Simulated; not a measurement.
# WMgBa2Cl6, a composed functional: a self-consistent calculation at fixed positions

Program: an electronic-structure code (development build), plane waves with its own PAW datasets. The cell is a known structure type with other elements put in, at an estimated volume. It was generated, and needn't be a real material.

## Input

Lengths are in Å, energies in eV and positions fractional. Keys for the starting density, mixing and convergence are left out.

```yaml
crystal:
  lattice:
    - [0.0, 4.80567237, 4.80567237]
    - [4.80567237, 0.0, 4.80567237]
    - [4.80567237, 4.80567237, 0.0]
  atoms:
    - { symbol: W, position: [0.0, 0.0, 0.0] }
    - { symbol: Mg, position: [0.5, 0.5, 0.5] }
    - { symbol: Ba, position: [0.25, 0.25, 0.25] }
    - { symbol: Ba, position: [0.75, 0.75, 0.75] }
    - { symbol: Cl, position: [0.77, 0.23, 0.23] }
    - { symbol: Cl, position: [0.23, 0.77, 0.23] }
    - { symbol: Cl, position: [0.23, 0.77, 0.77] }
    - { symbol: Cl, position: [0.77, 0.23, 0.77] }
    - { symbol: Cl, position: [0.23, 0.23, 0.77] }
    - { symbol: Cl, position: [0.77, 0.77, 0.23] }
kpoints:
  mp_grid: { grid: [3, 3, 3], shift: [0.0, 0.0, 0.0] }
magnetization:
  spin_polarized: false
scf:
  occupations: { method: fermi_dirac, width: 0.0256 }
  lower_state_search: "off"
hamiltonian:
  pseudopotentials: { kind: paw }
  xc: { exchange: r2scan, correlation: pbe }
basis:
  ecutwfc: 500
```

## Result

- Free energy: -30763.3717 eV per cell, -3076.3372 eV per atom (its zero depends on the PAW datasets)
- Energy extrapolated to zero smearing: -30763.3652 eV per cell
- Valence electrons: 86
- k-points at the start of the run: 4
- Spin: not polarised

Electrons near each atom are the smooth valence density's integral over a sphere (radii in Å: W 1.40, Mg 1.40, Ba 1.40, Cl 1.28). The spheres may overlap, only waves up to 11 Å⁻¹ are summed, and the values aren't ionic charges.

| Atom | Electrons |
|---|---|
| W 1 | 13.74 |
| Mg 2 | 8.73 |
| Ba 3 | 7.33 |
| Ba 4 | 7.33 |
| Cl 5 | 6.51 |
| Cl 6 | 6.51 |
| Cl 7 | 6.51 |
| Cl 8 | 6.51 |
| Cl 9 | 6.51 |
| Cl 10 | 6.51 |

Long-wave Fourier components of the smooth valence density, as its integral over the cell times exp(-iG·r), in electrons:

| h k l | d, Å | Re | Im |
|---|---|---|---|
| 0 0 1 | 5.549 | 7.24 | 0.00 |
| 0 1 0 | 5.549 | 7.24 | 0.00 |
| 1 0 0 | 5.549 | 7.24 | 0.00 |
| 1 1 1 | 5.549 | 7.24 | 0.00 |
| 0 1 1 | 4.806 | 17.9 | 0.00 |
| 1 0 1 | 4.806 | 17.9 | 0.00 |
| 1 1 0 | 4.806 | 17.9 | 0.00 |
| 0 1 -1 | 3.398 | 16.4 | 0.00 |
| 1 0 -1 | 3.398 | 16.4 | 0.00 |
| 1 1 2 | 3.398 | 16.4 | 0.00 |
| 1 2 1 | 3.398 | 16.4 | 0.00 |
| 1 -1 0 | 3.398 | 16.4 | 0.00 |
| 2 1 1 | 3.398 | 16.4 | 0.00 |
| 0 1 2 | 2.898 | -0.33 | 0.00 |

This state isn't known to be the ground state.
